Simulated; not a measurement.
# Ba3O8P2, r2SCAN: a self-consistent calculation at fixed positions

Program: an electronic-structure code (development build), plane waves with its own PAW datasets. The cell is strained, with displaced atoms. It was generated, and needn't be a real material.

## Input

Lengths are in Å, energies in eV and positions fractional. Keys for the starting density, mixing and convergence are left out.

```yaml
crystal:
  lattice:
    - [2.09371, -5.385686, 0.076719]
    - [2.099346, -2.212251, -4.636629]
    - [5.89829, 5.405661, -0.073214]
  atoms:
    - { symbol: Ba, position: [0.426223, 0.756578, 0.627856] }
    - { symbol: Ba, position: [0.611837, 0.211454, 0.387112] }
    - { symbol: O, position: [0.701194, 0.631057, 0.005615] }
    - { symbol: O, position: [0.327928, 0.330422, 0.995707] }
    - { symbol: Ba, position: [0.022552, 0.002856, 0.990238] }
    - { symbol: O, position: [0.024403, 0.276024, 0.315899] }
    - { symbol: O, position: [0.042163, 0.692702, 0.326947] }
    - { symbol: O, position: [0.564387, 0.72633, 0.310603] }
    - { symbol: O, position: [0.997526, 0.713802, 0.70705] }
    - { symbol: O, position: [0.423738, 0.294658, 0.687306] }
    - { symbol: O, position: [0.954421, 0.273992, 0.672836] }
    - { symbol: P, position: [0.820062, 0.584265, 0.247391] }
    - { symbol: P, position: [0.167927, 0.415895, 0.762747] }
kpoints:
  mp_grid: { grid: [4, 4, 3], shift: [0.5, 0.0, 0.0] }
magnetization:
  spin_polarized: false
scf:
  occupations: { method: fermi_dirac }
  lower_state_search: "off"
hamiltonian:
  pseudopotentials: { kind: paw }
  xc: r2scan
basis:
  ecutwfc: 500
```

## Result

- Free energy: -23977.0794 eV per cell, -1844.3907 eV per atom (its zero depends on the PAW datasets)
- Energy extrapolated to zero smearing: -23977.0794 eV per cell
- Valence electrons: 88
- k-points at the start of the run: 24
- Spin: not polarised

Electrons near each atom are the smooth valence density's integral over a sphere (radii in Å: Ba 1.40, O 0.95, P 1.39). The spheres may overlap, only waves up to 11 Å⁻¹ are summed, and the values aren't ionic charges.

| Atom | Electrons |
|---|---|
| Ba 1 | 7.36 |
| Ba 2 | 7.36 |
| O 3 | 5.67 |
| O 4 | 5.73 |
| Ba 5 | 7.30 |
| O 6 | 6.01 |
| O 7 | 5.84 |
| O 8 | 5.88 |
| O 9 | 6.09 |
| O 10 | 5.82 |
| O 11 | 5.77 |
| P 12 | 8.90 |
| P 13 | 8.78 |

Long-wave Fourier components of the smooth valence density, as the integral over the cell of the density times exp(-iG·r), in electrons:

| h k l | d, Å | Re | Im |
|---|---|---|---|
| 0 0 1 | 7.230 | -5.20 | 1.19 |
| 1 0 -1 | 4.896 | -6.56 | -1.35 |
| 1 1 0 | 4.795 | -4.71 | -1.21 |
| 0 1 0 | 4.668 | -10.9 | -0.95 |
| 1 0 0 | 4.531 | 5.93 | -0.19 |
| 0 1 1 | 4.449 | 5.08 | -0.15 |
| 1 1 -1 | 4.429 | 4.04 | -2.68 |
| 1 0 -2 | 3.702 | -4.17 | -1.72 |
| 1 1 1 | 3.670 | -8.16 | 1.29 |
| 0 0 2 | 3.615 | -9.51 | 1.76 |
| 0 1 -1 | 3.547 | -4.40 | 0.46 |
| 0 1 2 | 3.271 | 5.95 | -1.54 |
| 1 0 1 | 3.262 | 7.85 | -0.56 |
| 1 1 -2 | 3.216 | 8.45 | 0.24 |

This state isn't known to be the ground state.
